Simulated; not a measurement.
# WCs2Cl6Br, a composed functional: a self-consistent calculation at fixed positions

Program: an electronic-structure code (development build), plane waves with its own PAW datasets. The cell is a crystal's, with a point defect. It was generated, and needn't be a real material.

## Input

Lengths are in Å, energies in eV and positions fractional. Keys for the starting density, mixing and convergence are left out.

```yaml
crystal:
  lattice:
    - [0.017528, 5.285025, 5.300617]
    - [5.224729, 0.059693, 5.258452]
    - [5.26729, 5.285421, 0.017132]
  atoms:
    - { symbol: W, position: [0.988468, 0.019343, 0.975014] }
    - { symbol: Cs, position: [0.280323, 0.242618, 0.232139] }
    - { symbol: Cs, position: [0.753566, 0.751545, 0.742446] }
    - { symbol: Cl, position: [0.238961, 0.759412, 0.765813] }
    - { symbol: Cl, position: [0.780517, 0.238124, 0.7498] }
    - { symbol: Cl, position: [0.759231, 0.209867, 0.251433] }
    - { symbol: Cl, position: [0.216238, 0.792961, 0.214984] }
    - { symbol: Cl, position: [0.776308, 0.753978, 0.226197] }
    - { symbol: Cl, position: [0.234423, 0.250425, 0.757567] }
    - { symbol: Br, position: [0.604166, 0.525513, 0.501524] }
kpoints:
  mp_grid: { grid: [3, 3, 3], shift: [0.0, 0.0, 0.0] }
magnetization:
  spin_polarized: false
scf:
  occupations: { method: tetrahedron }
  lower_state_search: "off"
hamiltonian:
  pseudopotentials: { kind: paw }
  xc: { exchange: pbe, correlation: lda }
basis:
  ecutwfc: 420
```

## Result

- Free energy: -31355.7557 eV per cell, -3135.5756 eV per atom (its zero depends on the PAW datasets)
- Valence electrons: 81
- k-points at the start of the run: 14
- Spin: not polarised

Electrons near each atom are the smooth valence density's integral over a sphere (radii in Å: W 1.40, Cs 1.40, Cl 1.28, Br 1.40). The spheres may overlap, only waves up to 11 Å⁻¹ are summed, and the values aren't ionic charges.

| Atom | Electrons |
|---|---|
| W 1 | 12.25 |
| Cs 2 | 6.69 |
| Cs 3 | 6.69 |
| Cl 4 | 6.27 |
| Cl 5 | 6.44 |
| Cl 6 | 6.26 |
| Cl 7 | 6.27 |
| Cl 8 | 6.41 |
| Cl 9 | 6.24 |
| Br 10 | 6.35 |

Long-wave Fourier components of the smooth valence density, as its integral over the cell times exp(-iG·r), in electrons:

| h k l | d, Å | Re | Im |
|---|---|---|---|
| 1 1 1 | 6.104 | 11.8 | 5.32 |
| 0 0 1 | 6.077 | 9.21 | 2.02 |
| 1 0 0 | 6.076 | 10.7 | 4.17 |
| 0 1 0 | 6.012 | 10.3 | -0.45 |
| 1 1 0 | 5.271 | 13.9 | -2.53 |
| 1 0 1 | 5.255 | 14.8 | -2.04 |
| 0 1 1 | 5.237 | 15.5 | -1.55 |
| 2 1 1 | 3.743 | 9.14 | -2.76 |
| 1 1 2 | 3.731 | 11.1 | -0.53 |
| 1 0 -1 | 3.724 | 11.5 | -5.36 |
| 1 2 1 | 3.706 | 10.9 | -5.03 |
| 0 1 -1 | 3.700 | 12.3 | 0.19 |
| 1 -1 0 | 3.688 | 12.2 | -1.45 |
| 2 1 2 | 3.187 | 4.65 | 5.32 |

This state isn't known to be the ground state.
